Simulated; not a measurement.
# Ba2CaOsO6, HSE06: a self-consistent calculation at fixed positions

Program: an electronic-structure code (development build), plane waves with its own PAW datasets. The cell is strained, with displaced atoms. It was generated, and needn't be a real material.

## Input

Lengths are in Å, energies in eV and positions fractional. Keys for the starting density, mixing and convergence are left out.

```yaml
crystal:
  lattice:
    - [-0.079143, 4.229386, 4.033786]
    - [3.847801, -0.119806, 4.074449]
    - [3.771616, 4.193865, -0.043622]
  atoms:
    - { symbol: Ba, position: [0.250639, 0.24021, 0.254267] }
    - { symbol: Ba, position: [0.755202, 0.750372, 0.739648] }
    - { symbol: Ca, position: [0.491906, 0.499556, 0.504562] }
    - { symbol: Os, position: [0.998883, 0.00313, 0.002682] }
    - { symbol: O, position: [0.770113, 0.225324, 0.230311] }
    - { symbol: O, position: [0.233798, 0.769291, 0.223818] }
    - { symbol: O, position: [0.234558, 0.771395, 0.758222] }
    - { symbol: O, position: [0.774637, 0.21923, 0.77318] }
    - { symbol: O, position: [0.242064, 0.235465, 0.772182] }
    - { symbol: O, position: [0.765599, 0.77677, 0.229206] }
kpoints:
  mp_grid: { grid: [2, 2, 2], shift: [0, 0, 0] }
magnetization:
  spin_polarized: false
scf:
  occupations: { method: fermi_dirac }
hamiltonian:
  pseudopotentials: { kind: paw }
  xc: hse06
total_charge: 1
basis:
  ecutwfc: 420
```

## Result

The hybrid ran on the mesh above. Its free energy and density were then corrected to a 4×4×4 mesh, by adding the change that a PBE run showed between the two meshes.

- Free energy: -28533.2735 eV per cell, -2853.3273 eV per atom (its zero depends on the PAW datasets)
- Valence electrons: 81
- k-points at the start of the run: 8
- Spin: not polarised

Electrons near each atom are the smooth valence density's integral over a sphere (radii in Å: Ba 1.40, Ca 1.40, Os 1.40, O 0.95). The spheres may overlap, only waves up to 11 Å⁻¹ are summed, and the values aren't ionic charges.

| Atom | Electrons |
|---|---|
| Ba 1 | 7.35 |
| Ba 2 | 7.35 |
| Ca 3 | 9.07 |
| Os 4 | 16.28 |
| O 5 | 5.88 |
| O 6 | 5.71 |
| O 7 | 5.82 |
| O 8 | 5.71 |
| O 9 | 5.74 |
| O 10 | 5.75 |

Long-wave Fourier components of the smooth valence density, as its integral over the cell times exp(-iG·r), in electrons:

| h k l | d, Å | Re | Im |
|---|---|---|---|
| 0 1 0 | 4.770 | 9.57 | -0.19 |
| 1 0 0 | 4.712 | 8.03 | -0.45 |
| 0 0 1 | 4.652 | 7.93 | 0.11 |
| 1 1 1 | 4.590 | 7.75 | -0.49 |
| 1 0 1 | 4.268 | 18.3 | 0.14 |
| 1 1 0 | 4.075 | 18.0 | 0.81 |
| 0 1 1 | 3.847 | 18.1 | -1.48 |
| 0 1 -1 | 2.978 | 12.7 | 0.06 |
| 2 1 1 | 2.918 | 12.0 | 1.33 |
| 1 -1 0 | 2.914 | 12.3 | 1.06 |
| 1 1 2 | 2.805 | 11.3 | -1.53 |
| 1 0 -1 | 2.799 | 11.2 | 0.69 |
| 1 2 1 | 2.796 | 11.3 | 1.13 |
| 1 -1 1 | 2.580 | 1.49 | 0.20 |

This state isn't known to be the ground state.
